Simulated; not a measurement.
# LaN, r2SCAN: a self-consistent calculation at fixed positions

Program: an electronic-structure code (development build), plane waves with its own PAW datasets. The cell is a known structure type with other elements put in, then strained and with its atoms displaced. It was generated, and needn't be a real material.

## Input

Lengths are in Å, energies in eV and positions fractional. Keys for the starting density, mixing and convergence are left out.

```yaml
crystal:
  lattice:
    - [-0.023757, 2.649294, 2.597326]
    - [2.640729, -0.065608, 2.639177]
    - [2.558312, 2.608728, 0.016809]
  atoms:
    - { symbol: La, position: [0.922116, 0.061358, 0.039505] }
    - { symbol: "N", position: [0.496748, 0.529646, 0.452701] }
kpoints:
  mp_grid: { grid: [6, 6, 6], shift: [0.0, 0.0, 0.5] }
magnetization:
  spin_polarized: false
scf:
  occupations: { method: fermi_dirac }
  lower_state_search: "off"
hamiltonian:
  pseudopotentials: { kind: paw }
  xc: r2scan
basis:
  ecutwfc: 500
```

## Result

- Free energy: -6652.4486 eV per cell, -3326.2243 eV per atom (its zero depends on the PAW datasets)
- Energy extrapolated to zero smearing: -6652.4476 eV per cell
- Valence electrons: 16
- k-points at the start of the run: 108
- Spin: not polarised

Electrons near each atom are the smooth valence density's integral over a sphere (radii in Å: La 1.40, N 1.02). The spheres may overlap, only waves up to 11 Å⁻¹ are summed, and the values aren't ionic charges.

| Atom | Electrons |
|---|---|
| La 1 | 8.33 |
| N 2 | 4.82 |

Long-wave Fourier components of the smooth valence density, as its integral over the cell times exp(-iG·r), in electrons:

| h k l | d, Å | Re | Im |
|---|---|---|---|
| 0 1 0 | 3.107 | 0.35 | -0.93 |
| 1 0 0 | 3.041 | 0.04 | 1.89 |
| 1 1 1 | 3.006 | 0.48 | -1.06 |
| 0 0 1 | 2.979 | 0.50 | -2.04 |
| 1 0 1 | 2.660 | 6.21 | 1.78 |
| 0 1 1 | 2.609 | 5.60 | -1.44 |
| 1 1 0 | 2.609 | 6.18 | -0.21 |
| 1 -1 0 | 1.901 | 2.48 | 1.21 |
| 0 1 -1 | 1.871 | 2.57 | -0.95 |
| 1 2 1 | 1.866 | 2.59 | -0.60 |
| 2 1 1 | 1.855 | 2.62 | 0.59 |
| 1 1 2 | 1.827 | 2.32 | 0.35 |
| 1 0 -1 | 1.825 | 2.24 | 0.15 |
| 1 -1 1 | 1.624 | -0.74 | -0.36 |

This state isn't known to be the ground state.
